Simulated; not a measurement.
# LuS2Rb, LDA with spin-orbit coupling: a self-consistent calculation at fixed positions

Program: an electronic-structure code (development build), plane waves with its own PAW datasets. The cell is strained, with displaced atoms. It was generated, and needn't be a real material.

## Input

Lengths are in Å, energies in eV and positions fractional. Keys for the starting density, mixing and convergence are left out.

```yaml
crystal:
  lattice:
    - [2.086077, 3.573752, -0.09545]
    - [-1.948322, 3.494218, -0.056476]
    - [-0.120259, -2.523302, 7.817089]
  atoms:
    - { symbol: Lu, position: [0.577579, 0.512487, 0.523199] }
    - { symbol: S, position: [0.187726, 0.219583, 0.717732] }
    - { symbol: S, position: [0.780063, 0.750378, 0.303071] }
    - { symbol: Rb, position: [0.995379, 0.013394, 0.019558] }
kpoints:
  mp_grid: { grid: [5, 5, 3], shift: [0.5, 0.5, 0.0] }
magnetization:
  noncollinear: true
  spin_orbit: true
scf:
  occupations: { method: fermi_dirac }
hamiltonian:
  pseudopotentials: { kind: paw_fr }
  xc: lda
basis:
  ecutwfc: 420
```

## Result

- Free energy: -19426.4074 eV per cell, -4856.6018 eV per atom (its zero depends on the PAW datasets)
- Energy extrapolated to zero smearing: -19426.4074 eV per cell
- Valence electrons: 46
- k-points at the start of the run: 38
- Spin: spinor wavefunctions, with every site's spin moment under 0.01 μB

Electrons near each atom are the smooth valence density's integral over a sphere (radii in Å: Lu 1.40, S 1.32, Rb 1.40). The spheres may overlap, only waves up to 11 Å⁻¹ are summed, and the values aren't ionic charges.

| Atom | Electrons |
|---|---|
| Lu 1 | 22.81 |
| S 2 | 5.37 |
| S 3 | 5.26 |
| Rb 4 | 7.48 |

Long-wave Fourier components of the smooth valence density, as its integral over the cell times exp(-iG·r), in electrons:

| h k l | d, Å | Re | Im |
|---|---|---|---|
| 0 0 1 | 7.760 | -18.1 | 2.57 |
| 0 0 2 | 3.880 | 17.3 | -6.03 |
| 1 1 -1 | 3.512 | -12.8 | 7.75 |
| 1 0 0 | 3.500 | -9.44 | 9.04 |
| 1 0 -1 | 3.441 | 15.7 | -6.58 |
| 0 1 0 | 3.404 | -12.8 | 1.08 |
| 1 1 0 | 3.338 | 14.3 | -11.2 |
| 0 1 -1 | 3.307 | 16.7 | 0.43 |
| 1 1 -2 | 3.076 | 26.2 | -2.12 |
| 1 0 1 | 2.988 | 22.4 | -10.3 |
| 0 1 1 | 2.957 | 25.5 | -4.47 |
| 1 0 -2 | 2.881 | -11.4 | 4.67 |
| 0 1 -2 | 2.776 | -10.4 | -2.41 |
| 1 1 1 | 2.757 | -5.96 | 10.4 |

This state isn't known to be the ground state.
